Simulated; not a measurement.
# NaCd4As3, HSE06: a self-consistent calculation at fixed positions

Program: an electronic-structure code (development build), plane waves with its own PAW datasets. The cell is strained, with displaced atoms. It was generated, and needn't be a real material.

## Input

Lengths are in Å, energies in eV and positions fractional. Keys for the starting density, mixing and convergence are left out.

```yaml
crystal:
  lattice:
    - [2.045256, 3.65188, -0.029175]
    - [-2.347974, 3.826655, 0.008047]
    - [0.007095, -2.523589, 11.053371]
  atoms:
    - { symbol: Na, position: [0.484632, 0.49961, 0.498896] }
    - { symbol: Cd, position: [0.082207, 0.105882, 0.287413] }
    - { symbol: Cd, position: [0.910137, 0.905658, 0.714908] }
    - { symbol: Cd, position: [0.286794, 0.306314, 0.895241] }
    - { symbol: Cd, position: [0.712218, 0.698606, 0.099692] }
    - { symbol: As, position: [0.22298, 0.226572, 0.656801] }
    - { symbol: As, position: [0.783685, 0.77381, 0.32983] }
    - { symbol: As, position: [0.007592, 0.994712, 0.998065] }
kpoints:
  mp_grid: { grid: [4, 3, 1], shift: [0, 0, 0] }
magnetization:
  spin_polarized: false
scf:
  occupations: { method: gaussian, width: 0.0645 }
hamiltonian:
  pseudopotentials: { kind: paw }
  xc: hse06
basis:
  ecutwfc: 420
```

## Result

The hybrid ran on the mesh above. Its free energy and density were then corrected to a 5×5×2 mesh, by adding the change that a PBE run showed between the two meshes.

- Free energy: -49092.5038 eV per cell, -6136.5630 eV per atom (its zero depends on the PAW datasets)
- Valence electrons: 134
- k-points at the start of the run: 7
- Spin: not polarised

Electrons near each atom are the smooth valence density's integral over a sphere (radii in Å: Na 1.40, Cd 1.40, As 1.40). The spheres may overlap, only waves up to 11 Å⁻¹ are summed, and the values aren't ionic charges.

| Atom | Electrons |
|---|---|
| Na 1 | 8.26 |
| Cd 2 | 18.87 |
| Cd 3 | 18.85 |
| Cd 4 | 18.76 |
| Cd 5 | 18.80 |
| As 6 | 14.23 |
| As 7 | 14.29 |
| As 8 | 14.17 |

Long-wave Fourier components of the smooth valence density, as its integral over the cell times exp(-iG·r), in electrons:

| h k l | d, Å | Re | Im |
|---|---|---|---|
| 0 0 1 | 11.045 | 13.0 | 0.05 |
| 0 0 2 | 5.522 | -12.7 | 0.15 |
| 0 1 0 | 3.897 | 22.7 | -0.37 |
| 0 1 -1 | 3.803 | -16.1 | 1.59 |
| 1 1 -1 | 3.710 | 22.9 | -1.10 |
| 0 0 3 | 3.682 | 35.4 | 2.21 |
| 1 1 0 | 3.634 | -16.5 | 1.19 |
| 1 0 0 | 3.624 | 27.2 | -0.72 |
| 1 0 -1 | 3.580 | -16.5 | 1.87 |
| 0 1 1 | 3.558 | 22.0 | 2.26 |
| 1 1 -2 | 3.410 | 20.1 | -1.93 |
| 0 1 -2 | 3.355 | -35.8 | 0.66 |
| 1 0 1 | 3.321 | 25.0 | 0.55 |
| 1 1 1 | 3.241 | -35.8 | 0.02 |

This state isn't known to be the ground state.
